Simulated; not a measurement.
# Se2Lu2Cd2Te6, r2SCAN: a self-consistent calculation at fixed positions

Program: an electronic-structure code (development build), plane waves with its own PAW datasets. The cell is a known structure type with other elements put in, at an estimated volume. It was generated, and needn't be a real material.

## Input

Lengths are in Å, energies in eV and positions fractional. Keys for the starting density, mixing and convergence are left out.

```yaml
crystal:
  lattice:
    - [4.29443, 0.0, 0.0]
    - [2.147215, -8.137094, 0.0]
    - [0.0, 0.0, -11.27916]
  atoms:
    - { symbol: Se, position: [0.74838, 0.50324, 0.25] }
    - { symbol: Se, position: [0.25162, 0.49676, 0.75] }
    - { symbol: Lu, position: [0.0, 0.0, 0.5] }
    - { symbol: Lu, position: [0.0, 0.0, 0.0] }
    - { symbol: Cd, position: [0.45883, 0.08234, 0.25] }
    - { symbol: Cd, position: [0.54117, 0.91766, 0.75] }
    - { symbol: Te, position: [0.37814, 0.24372, 0.4571] }
    - { symbol: Te, position: [0.62186, 0.75628, 0.9571] }
    - { symbol: Te, position: [0.62186, 0.75628, 0.5429] }
    - { symbol: Te, position: [0.37814, 0.24372, 0.0429] }
    - { symbol: Te, position: [0.0632, 0.8736, 0.25] }
    - { symbol: Te, position: [0.9368, 0.1264, 0.75] }
kpoints:
  mp_grid: { grid: [4, 3, 2], shift: [0.5, 0.0, 0.5] }
magnetization:
  spin_polarized: false
scf:
  occupations: { method: fermi_dirac }
  lower_state_search: "off"
hamiltonian:
  pseudopotentials: { kind: paw }
  xc: r2scan
basis:
  ecutwfc: 500
```

## Result

- Free energy: -98952.7744 eV per cell, -8246.0645 eV per atom (its zero depends on the PAW datasets)
- Energy extrapolated to zero smearing: -98952.5487 eV per cell
- Valence electrons: 218
- k-points at the start of the run: 6
- Spin: not polarised

Electrons near each atom are the smooth valence density's integral over a sphere (radii in Å: Se 1.40, Lu 1.40, Cd 1.40, Te 1.40). The spheres may overlap, only waves up to 11 Å⁻¹ are summed, and the values aren't ionic charges.

| Atom | Electrons |
|---|---|
| Se 1 | 14.54 |
| Se 2 | 14.54 |
| Lu 3 | 22.87 |
| Lu 4 | 22.87 |
| Cd 5 | 18.90 |
| Cd 6 | 18.90 |
| Te 7 | 14.15 |
| Te 8 | 14.15 |
| Te 9 | 14.15 |
| Te 10 | 14.15 |
| Te 11 | 14.20 |
| Te 12 | 14.20 |

Long-wave Fourier components of the smooth valence density, as its integral over the cell times exp(-iG·r), in electrons:

| h k l | d, Å | Re | Im |
|---|---|---|---|
| 0 1 0 | 8.137 | 71.9 | 0.00 |
| 0 1 1 | 6.599 | -12.3 | 0.00 |
| 0 1 -1 | 6.599 | 12.3 | 0.00 |
| 0 0 2 | 5.640 | -0.23 | 0.00 |
| 0 1 2 | 4.635 | 23.6 | 0.00 |
| 0 1 -2 | 4.635 | 23.6 | 0.00 |
| 1 0 0 | 4.152 | -3.47 | 0.00 |
| 1 1 0 | 4.152 | -3.47 | 0.00 |
| 0 2 0 | 4.069 | 34.3 | 0.00 |
| 1 0 1 | 3.897 | -0.19 | 0.00 |
| 1 0 -1 | 3.897 | 0.19 | 0.00 |
| 1 1 1 | 3.897 | 0.18 | 0.00 |
| 1 1 -1 | 3.897 | -0.18 | 0.00 |
| 0 2 1 | 3.827 | -5.93 | 0.00 |

This state isn't known to be the ground state.
